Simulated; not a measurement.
# GeCu2Se4Cd, PBE +U: a self-consistent calculation at fixed positions

Program: an electronic-structure code (development build), plane waves with its own PAW datasets. The cell is strained, with displaced atoms. It was generated, and needn't be a real material.

## Input

Lengths are in Å, energies in eV and positions fractional. Keys for the starting density, mixing and convergence are left out.

```yaml
crystal:
  lattice:
    - [-0.186753, 5.724661, -0.103973]
    - [6.052639, -0.186753, 0.03091]
    - [2.903224, 2.868919, -5.76347]
  atoms:
    - { symbol: Ge, position: [0.491665, 0.500358, 0.014028] }
    - { symbol: Cu, position: [0.25001, 0.7207, 0.524386] }
    - { symbol: Cu, position: [0.773647, 0.26457, 0.50549] }
    - { symbol: Se, position: [0.412048, 0.415912, 0.731316] }
    - { symbol: Se, position: [0.574915, 0.132959, 0.283771] }
    - { symbol: Se, position: [0.834786, 0.846468, 0.742664] }
    - { symbol: Se, position: [0.126112, 0.56874, 0.284975] }
    - { symbol: Cd, position: [0.016056, 0.016981, 0.987137] }
kpoints:
  mp_grid: { grid: [4, 4, 3], shift: [0.5, 0.5, 0.0] }
magnetization:
  spin_polarized: true
scf:
  occupations: { method: fermi_dirac, width: 0.0353 }
hamiltonian:
  pseudopotentials: { kind: paw }
  xc: pbe
  hubbard:
    projectors: all-electron-ortho-atomic
    sites: [{ species: Cu, l: d, u_eff: 3.95 }]
    double_counting: amf
basis:
  ecutwfc: 420
```

## Result

- Free energy: -47678.0586 eV per cell, -5959.7573 eV per atom (its zero depends on the PAW datasets)
- Energy extrapolated to zero smearing: -47678.0585 eV per cell
- Valence electrons: 136
- k-points at the start of the run: 24
- Spin: collinear, with every site's spin moment under 0.01 μB

Electrons near each atom are the smooth valence density's integral over a sphere (radii in Å: Ge 1.40, Cu 1.40, Se 1.40, Cd 1.40). The spheres may overlap, only waves up to 11 Å⁻¹ are summed, and the values aren't ionic charges.

| Atom | Electrons |
|---|---|
| Ge 1 | 13.07 |
| Cu 2 | 18.48 |
| Cu 3 | 18.69 |
| Se 4 | 15.11 |
| Se 5 | 15.00 |
| Se 6 | 15.09 |
| Se 7 | 15.21 |
| Cd 8 | 18.60 |

Long-wave Fourier components of the smooth valence density, as its integral over the cell times exp(-iG·r), in electrons:

| h k l | d, Å | Re | Im |
|---|---|---|---|
| 0 0 1 | 5.724 | -13.4 | 4.11 |
| 0 1 0 | 5.363 | -7.02 | -2.12 |
| 0 1 1 | 5.325 | 0.91 | 0.90 |
| 1 0 1 | 5.186 | -1.94 | -0.77 |
| 1 0 0 | 5.042 | 0.30 | -1.45 |
| 1 -1 0 | 4.289 | -3.76 | 5.90 |
| 1 1 1 | 4.027 | -3.11 | 2.55 |
| 1 -1 1 | 3.487 | 56.6 | 39.7 |
| 1 -1 -1 | 3.380 | 59.0 | -45.1 |
| 1 1 2 | 3.323 | 53.8 | -52.5 |
| 1 1 0 | 3.264 | 47.0 | 39.0 |
| 0 1 -1 | 3.239 | 18.6 | -1.02 |
| 1 0 2 | 3.226 | 9.41 | 2.06 |
| 0 1 2 | 3.214 | 10.2 | 2.69 |

This state isn't known to be the ground state.
